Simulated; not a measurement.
# Sr2B4Lu4, a composed functional: a self-consistent calculation at fixed positions

Program: an electronic-structure code (development build), plane waves with its own PAW datasets. The cell is a known structure type with other elements put in, then strained and with its atoms displaced. It was generated, and needn't be a real material.

## Input

Lengths are in Å, energies in eV and positions fractional. Keys for the starting density, mixing and convergence are left out.

```yaml
crystal:
  lattice:
    - [-0.009157, 5.248426, 3.375754]
    - [0.002731, -5.247599, 3.374465]
    - [5.981177, -0.007191, -3.380825]
  atoms:
    - { symbol: Sr, position: [0.993504, 0.984889, 0.999726] }
    - { symbol: Sr, position: [0.756691, 0.245075, 0.51511] }
    - { symbol: B, position: [0.324634, 0.679236, 0.01203] }
    - { symbol: B, position: [0.668996, 0.329905, 0.002735] }
    - { symbol: B, position: [0.436962, 0.600901, 0.512077] }
    - { symbol: B, position: [0.04409, 0.896145, 0.491226] }
    - { symbol: Lu, position: [0.37392, 0.348181, 0.739273] }
    - { symbol: Lu, position: [0.639013, 0.639117, 0.270651] }
    - { symbol: Lu, position: [0.35222, 0.857531, 0.773202] }
    - { symbol: Lu, position: [0.131477, 0.62499, 0.232901] }
kpoints:
  mp_grid: { grid: [4, 4, 3], shift: [0.0, 0.0, 0.5] }
magnetization:
  spin_polarized: false
scf:
  occupations: { method: fermi_dirac }
  lower_state_search: "off"
hamiltonian:
  pseudopotentials: { kind: paw }
  xc:
    exchange: { pbe: { weight: 1.0, kappa: 1.073, mu: 0.1997 } }
    correlation: pbe
basis:
  ecutwfc: 420
```

## Result

- Free energy: -66530.0928 eV per cell, -6653.0093 eV per atom (its zero depends on the PAW datasets)
- Energy extrapolated to zero smearing: -66529.9470 eV per cell
- Valence electrons: 132
- k-points at the start of the run: 26
- Spin: not polarised

Electrons near each atom are the smooth valence density's integral over a sphere (radii in Å: Sr 1.40, B 1.15, Lu 1.40). The spheres may overlap, only waves up to 11 Å⁻¹ are summed, and the values aren't ionic charges.

| Atom | Electrons |
|---|---|
| Sr 1 | 8.03 |
| Sr 2 | 8.03 |
| B 3 | 2.82 |
| B 4 | 2.72 |
| B 5 | 2.68 |
| B 6 | 2.78 |
| Lu 7 | 23.16 |
| Lu 8 | 23.34 |
| Lu 9 | 23.23 |
| Lu 10 | 23.26 |

Long-wave Fourier components of the smooth valence density, as its integral over the cell times exp(-iG·r), in electrons:

| h k l | d, Å | Re | Im |
|---|---|---|---|
| 0 0 1 | 5.978 | 1.29 | 0.58 |
| 1 -1 0 | 5.248 | -0.32 | -3.18 |
| 1 0 -1 | 5.135 | -25.1 | 18.1 |
| 0 1 -1 | 5.129 | -25.5 | -21.5 |
| 0 1 0 | 5.127 | -22.8 | 27.4 |
| 1 0 0 | 5.123 | -21.9 | -26.0 |
| 1 -1 -1 | 3.948 | -5.87 | -0.34 |
| 1 -1 1 | 3.939 | 3.02 | -1.35 |
| 1 1 -1 | 3.375 | 1.61 | -3.17 |
| 1 0 -2 | 3.266 | 29.2 | 36.6 |
| 0 1 -2 | 3.262 | 34.3 | -31.9 |
| 0 1 1 | 3.261 | 33.5 | 31.0 |
| 1 0 1 | 3.258 | 32.2 | -32.2 |
| 2 -1 -1 | 3.009 | -12.4 | -7.69 |

This state isn't known to be the ground state.
